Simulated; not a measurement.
# Cd2C2O6, PBE: a self-consistent calculation at fixed positions

Program: an electronic-structure code (development build), plane waves with its own PAW datasets. The cell is strained, with displaced atoms. It was generated, and needn't be a real material.

## Input

Lengths are in Å, energies in eV and positions fractional. Keys for the starting density, mixing and convergence are left out.

```yaml
crystal:
  lattice:
    - [2.441643, 4.209042, 0.012493]
    - [-2.442645, 4.209621, -0.001046]
    - [0.015279, -2.798922, 5.368712]
  atoms:
    - { symbol: Cd, position: [0.001878, 0.993913, 0.001559] }
    - { symbol: Cd, position: [0.50151, 0.501219, 0.497778] }
    - { symbol: C, position: [0.25602, 0.247204, 0.748571] }
    - { symbol: C, position: [0.749347, 0.755993, 0.258561] }
    - { symbol: O, position: [0.505165, 0.001816, 0.754275] }
    - { symbol: O, position: [0.252486, 0.504505, 0.752131] }
    - { symbol: O, position: [0.995479, 0.254946, 0.751094] }
    - { symbol: O, position: [0.487374, 0.008877, 0.250998] }
    - { symbol: O, position: [0.750702, 0.487913, 0.250085] }
    - { symbol: O, position: [0.010818, 0.738015, 0.251321] }
kpoints:
  mp_grid: { grid: [5, 5, 4], shift: [0.5, 0.5, 0.0] }
magnetization:
  spin_polarized: false
scf:
  occupations: { method: fermi_dirac }
  lower_state_search: "off"
hamiltonian:
  pseudopotentials: { kind: paw }
  xc: pbe
basis:
  ecutwfc: 420
```

## Result

- Free energy: -20413.3120 eV per cell, -2041.3312 eV per atom (its zero depends on the PAW datasets)
- Energy extrapolated to zero smearing: -20413.3120 eV per cell
- Valence electrons: 84
- k-points at the start of the run: 51
- Spin: not polarised

Electrons near each atom are the smooth valence density's integral over a sphere (radii in Å: Cd 1.40, C 1.06, O 0.95). The spheres may overlap, only waves up to 11 Å⁻¹ are summed, and the values aren't ionic charges.

| Atom | Electrons |
|---|---|
| Cd 1 | 18.68 |
| Cd 2 | 18.70 |
| C 3 | 6.66 |
| C 4 | 6.26 |
| O 5 | 6.10 |
| O 6 | 6.06 |
| O 7 | 6.02 |
| O 8 | 6.01 |
| O 9 | 5.99 |
| O 10 | 6.03 |

Long-wave Fourier components of the smooth valence density, as its integral over the cell times exp(-iG·r), in electrons:

| h k l | d, Å | Re | Im |
|---|---|---|---|
| 0 0 1 | 5.372 | -0.02 | -0.38 |
| 1 0 0 | 4.092 | -0.15 | -0.48 |
| 0 1 0 | 4.084 | -0.44 | 0.09 |
| 1 1 -1 | 4.070 | 0.35 | 1.18 |
| 0 1 -1 | 3.747 | 16.2 | 0.05 |
| 1 1 0 | 3.735 | 16.0 | 0.36 |
| 1 0 -1 | 3.732 | 16.4 | -0.38 |
| 1 0 1 | 2.925 | 38.1 | -0.52 |
| 0 1 1 | 2.911 | 38.4 | 0.46 |
| 1 1 -2 | 2.907 | 38.6 | 0.27 |
| 0 0 2 | 2.686 | -3.65 | 0.79 |
| 0 1 -2 | 2.567 | 0.52 | 1.46 |
| 1 1 1 | 2.563 | -0.22 | 0.12 |
| 1 0 -2 | 2.555 | 0.22 | 1.06 |

This state isn't known to be the ground state.
